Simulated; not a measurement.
# FYb2, PBEsol: a self-consistent calculation at fixed positions

Program: an electronic-structure code (development build), plane waves with its own PAW datasets. The system is an isolated atom, molecule or cluster in a periodic box.

## Input

Lengths are in Å, energies in eV and positions fractional. Keys for the starting density, mixing and convergence are left out.

```yaml
crystal:
  lattice:
    - [14.770396, 0.0, 0.0]
    - [0.0, 14.770396, 0.0]
    - [0.0, 0.0, 14.770396]
  atoms:
    - { symbol: F, position: [0.5, 0.5, 0.5] }
    - { symbol: Yb, position: [0.378101198, 0.530735899, 0.575225596] }
    - { symbol: Yb, position: [0.621898802, 0.530735899, 0.424774404] }
kpoints:
  mp_grid: { grid: [1, 1, 1], shift: [0.0, 0.0, 0.0] }
magnetization:
  spin_polarized: false
scf:
  occupations: { method: gaussian, width: 0.0571 }
  lower_state_search: "off"
hamiltonian:
  pseudopotentials: { kind: paw }
  xc: pbesol
basis:
  ecutwfc: 420
```

## Result

- Free energy: -28151.9022 eV per cell, -9383.9674 eV per atom (its zero depends on the PAW datasets)
- Energy extrapolated to zero smearing: -28151.8861 eV per cell
- Valence electrons: 55
- k-points at the start of the run: 1
- Spin: not polarised

Electrons near each atom are the smooth valence density's integral over a sphere (radii in Å: F 0.96, Yb 1.40). The spheres may overlap, only waves up to 11 Å⁻¹ are summed, and the values aren't ionic charges.

| Atom | Electrons |
|---|---|
| F 1 | 6.71 |
| Yb 2 | 22.02 |
| Yb 3 | 22.02 |

Long-wave Fourier components of the smooth valence density, as its integral over the cell times exp(-iG·r), in electrons:

| h k l | d, Å | Re | Im |
|---|---|---|---|
| 0 0 1 | 14.770 | -48.7 | 0.00 |
| 0 1 0 | 14.770 | -53.0 | 9.01 |
| 1 0 0 | 14.770 | -40.8 | 0.00 |
| 0 1 1 | 10.444 | 47.0 | -7.84 |
| 0 1 -1 | 10.444 | 47.0 | -7.84 |
| 1 0 1 | 10.444 | 50.8 | 0.00 |
| 1 0 -1 | 10.444 | 21.9 | 0.00 |
| 1 1 0 | 10.444 | 39.4 | -6.35 |
| 1 -1 0 | 10.444 | 39.4 | 6.35 |
| 1 1 1 | 8.528 | -49.1 | 8.26 |
| 1 1 -1 | 8.528 | -21.3 | 2.82 |
| 1 -1 1 | 8.528 | -49.1 | -8.26 |
| 1 -1 -1 | 8.528 | -21.3 | -2.82 |
| 0 0 2 | 7.385 | 32.6 | 0.00 |

This state isn't known to be the ground state.
